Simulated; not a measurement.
# S12Mn2, r2SCAN +U: a self-consistent calculation at fixed positions

Program: an electronic-structure code (development build), plane waves with its own PAW datasets. The cell is a known structure type with other elements put in, then strained and with its atoms displaced. It was generated, and needn't be a real material.

## Input

Lengths are in Å, energies in eV and positions fractional. Keys for the starting density, mixing and convergence are left out.

```yaml
crystal:
  lattice:
    - [0.014546, 5.103435, 5.17621]
    - [5.281008, 0.02125, 5.169505]
    - [5.276035, 5.091756, 0.026224]
  atoms:
    - { symbol: S, position: [0.261106, 0.307572, 0.248978] }
    - { symbol: S, position: [0.256145, 0.759153, 0.738331] }
    - { symbol: S, position: [0.256073, 0.211468, 0.759141] }
    - { symbol: S, position: [0.774325, 0.254974, 0.733658] }
    - { symbol: S, position: [0.711349, 0.280027, 0.22993] }
    - { symbol: S, position: [0.76514, 0.724399, 0.746612] }
    - { symbol: S, position: [0.238781, 0.743265, 0.267425] }
    - { symbol: S, position: [0.679363, 0.734188, 0.308453] }
    - { symbol: S, position: [0.46572, 0.516436, 0.531558] }
    - { symbol: S, position: [0.972986, 0.517727, 0.52363] }
    - { symbol: S, position: [0.50678, 0.558042, 0.991113] }
    - { symbol: S, position: [0.457389, 0.001003, 0.541909] }
    - { symbol: Mn, position: [0.167487, 0.097045, 0.104381] }
    - { symbol: Mn, position: [0.83959, 0.90454, 0.873241] }
kpoints:
  mp_grid: { grid: [3, 3, 3], shift: [0.0, 0.0, 0.5] }
magnetization:
  spin_polarized: false
scf:
  occupations: { method: fermi_dirac, width: 0.0135 }
  lower_state_search: "off"
hamiltonian:
  pseudopotentials: { kind: paw }
  xc: r2scan
  hubbard:
    projectors: all-electron-ortho-atomic
    sites: [{ species: Mn, l: d, u_eff: 5.72 }]
basis:
  ecutwfc: 500
```

## Result

- Free energy: -18659.9903 eV per cell, -1332.8565 eV per atom (its zero depends on the PAW datasets)
- Energy extrapolated to zero smearing: -18659.9854 eV per cell
- Valence electrons: 102
- k-points at the start of the run: 14
- Spin: not polarised

Electrons near each atom are the smooth valence density's integral over a sphere (radii in Å: S 1.32, Mn 1.40). The spheres may overlap, only waves up to 11 Å⁻¹ are summed, and the values aren't ionic charges.

| Atom | Electrons |
|---|---|
| S 1 | 5.12 |
| S 2 | 5.26 |
| S 3 | 5.48 |
| S 4 | 5.35 |
| S 5 | 5.14 |
| S 6 | 5.41 |
| S 7 | 5.34 |
| S 8 | 5.24 |
| S 9 | 5.12 |
| S 10 | 5.14 |
| S 11 | 5.23 |
| S 12 | 5.14 |
| Mn 13 | 14.64 |
| Mn 14 | 14.45 |

Eigenvalues of the Hubbard occupation matrices (for one spin):

- Mn 13 3d: 0.05 0.12 0.84 0.93 0.95
- Mn 14 3d: 0.06 0.08 0.88 0.93 0.96

Long-wave Fourier components of the smooth valence density, as its integral over the cell times exp(-iG·r), in electrons:

| h k l | d, Å | Re | Im |
|---|---|---|---|
| 1 1 1 | 5.995 | -6.16 | -2.82 |
| 1 0 0 | 5.973 | 2.24 | -2.16 |
| 0 1 0 | 5.962 | 10.2 | 2.80 |
| 0 0 1 | 5.954 | 8.59 | 4.77 |
| 0 1 1 | 5.271 | 6.36 | 1.19 |
| 1 1 0 | 5.160 | -0.74 | -4.75 |
| 1 0 1 | 5.087 | -5.11 | 2.40 |
| 1 2 1 | 3.694 | -22.5 | -2.60 |
| 1 0 -1 | 3.680 | 22.3 | -3.33 |
| 1 1 2 | 3.664 | -23.0 | -5.24 |
| 1 -1 0 | 3.657 | 20.6 | -1.05 |
| 2 1 1 | 3.634 | -22.0 | -1.71 |
| 0 1 -1 | 3.611 | 23.0 | -5.60 |
| 1 2 2 | 3.169 | -24.8 | 0.80 |

This state isn't known to be the ground state.
